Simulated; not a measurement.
# Ca2Sn2O6, r2SCAN: a self-consistent calculation at fixed positions

Program: an electronic-structure code (development build), plane waves with its own PAW datasets. The cell is a known structure type with other elements put in, at an estimated volume, with no exact symmetry. It was generated, and needn't be a real material.

## Input

Lengths are in Å, energies in eV and positions fractional. Keys for the starting density, mixing and convergence are left out.

```yaml
crystal:
  lattice:
    - [2.60003738, -1.82674082, -4.66297907]
    - [0.00878737, 3.03815112, -4.61799509]
    - [3.51245648, 1.78341189, 4.62190314]
  atoms:
    - { symbol: Ca, position: [0.368465, 0.40438, 0.111979] }
    - { symbol: Ca, position: [0.627983, 0.647692, 0.907061] }
    - { symbol: Sn, position: [0.139344, 0.150803, 0.446609] }
    - { symbol: Sn, position: [0.862862, 0.850434, 0.546115] }
    - { symbol: O, position: [0.538874, 0.968282, 0.697213] }
    - { symbol: O, position: [0.208491, 0.620642, 0.735112] }
    - { symbol: O, position: [0.940157, 0.215815, 0.694845] }
    - { symbol: O, position: [0.446847, 0.048156, 0.291145] }
    - { symbol: O, position: [0.7692, 0.427141, 0.277486] }
    - { symbol: O, position: [0.071647, 0.828374, 0.300118] }
kpoints:
  mp_grid: { grid: [4, 4, 4], shift: [0.0, 0.0, 0.5] }
magnetization:
  spin_polarized: false
scf:
  occupations: { method: fermi_dirac }
  lower_state_search: "off"
hamiltonian:
  pseudopotentials: { kind: paw }
  xc: r2scan
basis:
  ecutwfc: 500
```

## Result

- Free energy: -19138.4195 eV per cell, -1913.8419 eV per atom (its zero depends on the PAW datasets)
- Energy extrapolated to zero smearing: -19138.4195 eV per cell
- Valence electrons: 84
- k-points at the start of the run: 32
- Spin: not polarised

Electrons near each atom are the smooth valence density's integral over a sphere (radii in Å: Ca 1.40, Sn 1.40, O 0.95). The spheres may overlap, only waves up to 11 Å⁻¹ are summed, and the values aren't ionic charges.

| Atom | Electrons |
|---|---|
| Ca 1 | 8.68 |
| Ca 2 | 8.57 |
| Sn 3 | 13.25 |
| Sn 4 | 12.75 |
| O 5 | 5.74 |
| O 6 | 5.79 |
| O 7 | 5.81 |
| O 8 | 5.73 |
| O 9 | 5.76 |
| O 10 | 5.96 |

Long-wave Fourier components of the smooth valence density, as the integral over the cell of the density times exp(-iG·r), in electrons:

| h k l | d, Å | Re | Im |
|---|---|---|---|
| 0 0 1 | 5.129 | -16.9 | -1.31 |
| 1 0 0 | 4.644 | 4.99 | -0.93 |
| 1 1 -1 | 4.635 | 5.26 | 1.84 |
| 0 1 0 | 4.506 | 7.27 | 1.92 |
| 1 1 0 | 4.102 | -3.90 | -1.50 |
| 0 1 -1 | 4.076 | -12.1 | 1.28 |
| 1 0 -1 | 4.064 | -12.8 | -1.07 |
| 1 0 1 | 3.040 | -22.5 | 0.71 |
| 1 1 -2 | 3.019 | -22.6 | 0.66 |
| 0 1 1 | 2.958 | -25.4 | 2.19 |
| 2 1 -1 | 2.821 | 11.8 | -0.23 |
| 1 2 -1 | 2.763 | 16.5 | -0.62 |
| 1 -1 0 | 2.755 | 11.3 | -0.38 |
| 0 1 -2 | 2.607 | 4.66 | -0.12 |

This state isn't known to be the ground state.
